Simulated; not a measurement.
# Tl4Hf2S6, a composed functional: a self-consistent calculation at fixed positions

Program: an electronic-structure code (development build), plane waves with its own PAW datasets. The cell is a known structure type with other elements put in, then strained and with its atoms displaced. It was generated, and needn't be a real material.

## Input

Lengths are in Å, energies in eV and positions fractional. Keys for the starting density, mixing and convergence are left out.

```yaml
crystal:
  lattice:
    - [8.206677, 0.16484, 0.252462]
    - [0.078458, 3.834269, 0.028338]
    - [-1.057255, 0.049119, 9.97924]
  atoms:
    - { symbol: Tl, position: [0.06043, 0.272788, 0.665142] }
    - { symbol: Tl, position: [0.942506, 0.76184, 0.343289] }
    - { symbol: Tl, position: [0.753713, 0.239061, 0.997455] }
    - { symbol: Tl, position: [0.250367, 0.742754, 0.997646] }
    - { symbol: Hf, position: [0.409403, 0.239077, 0.331305] }
    - { symbol: Hf, position: [0.59482, 0.751008, 0.649436] }
    - { symbol: S, position: [0.133783, 0.26201, 0.188331] }
    - { symbol: S, position: [0.860679, 0.780959, 0.814681] }
    - { symbol: S, position: [0.438869, 0.243759, 0.78462] }
    - { symbol: S, position: [0.548996, 0.711588, 0.217] }
    - { symbol: S, position: [0.697212, 0.255515, 0.505644] }
    - { symbol: S, position: [0.311065, 0.72494, 0.484369] }
kpoints:
  mp_grid: { grid: [3, 5, 2], shift: [0.0, 0.0, 0.0] }
magnetization:
  spin_polarized: false
scf:
  occupations: { method: gaussian, width: 0.1536 }
  lower_state_search: "off"
hamiltonian:
  pseudopotentials: { kind: paw }
  xc: { exchange: slater, correlation: lda }
basis:
  ecutwfc: 420
```

## Result

- Free energy: -80767.7098 eV per cell, -6730.6425 eV per atom (its zero depends on the PAW datasets)
- Energy extrapolated to zero smearing: -80767.7098 eV per cell
- Valence electrons: 140
- k-points at the start of the run: 16
- Spin: not polarised

Electrons near each atom are the smooth valence density's integral over a sphere (radii in Å: Tl 1.40, Hf 1.40, S 1.32). The spheres may overlap, only waves up to 11 Å⁻¹ are summed, and the values aren't ionic charges.

| Atom | Electrons |
|---|---|
| Tl 1 | 11.16 |
| Tl 2 | 11.16 |
| Tl 3 | 11.20 |
| Tl 4 | 11.18 |
| Hf 5 | 23.86 |
| Hf 6 | 23.76 |
| S 7 | 5.25 |
| S 8 | 5.25 |
| S 9 | 5.20 |
| S 10 | 5.31 |
| S 11 | 5.35 |
| S 12 | 5.33 |

Long-wave Fourier components of the smooth valence density, as its integral over the cell times exp(-iG·r), in electrons:

| h k l | d, Å | Re | Im |
|---|---|---|---|
| 0 0 1 | 10.006 | -19.8 | -1.30 |
| 1 0 0 | 8.182 | -25.3 | 0.13 |
| 1 0 -1 | 6.581 | 33.6 | -3.63 |
| 1 0 1 | 6.113 | -4.67 | 0.16 |
| 0 0 2 | 5.003 | -12.4 | -0.34 |
| 1 0 -2 | 4.419 | -4.94 | 1.50 |
| 1 0 2 | 4.133 | 19.6 | 4.69 |
| 2 0 0 | 4.091 | 10.3 | 0.56 |
| 2 0 -1 | 3.891 | -55.5 | 4.26 |
| 0 1 0 | 3.832 | 0.07 | -0.09 |
| 2 0 1 | 3.691 | 3.47 | 0.23 |
| 0 1 1 | 3.594 | -17.1 | -2.98 |
| 0 1 -1 | 3.563 | 17.9 | -1.61 |
| 1 1 0 | 3.527 | -12.1 | 1.57 |

This state isn't known to be the ground state.
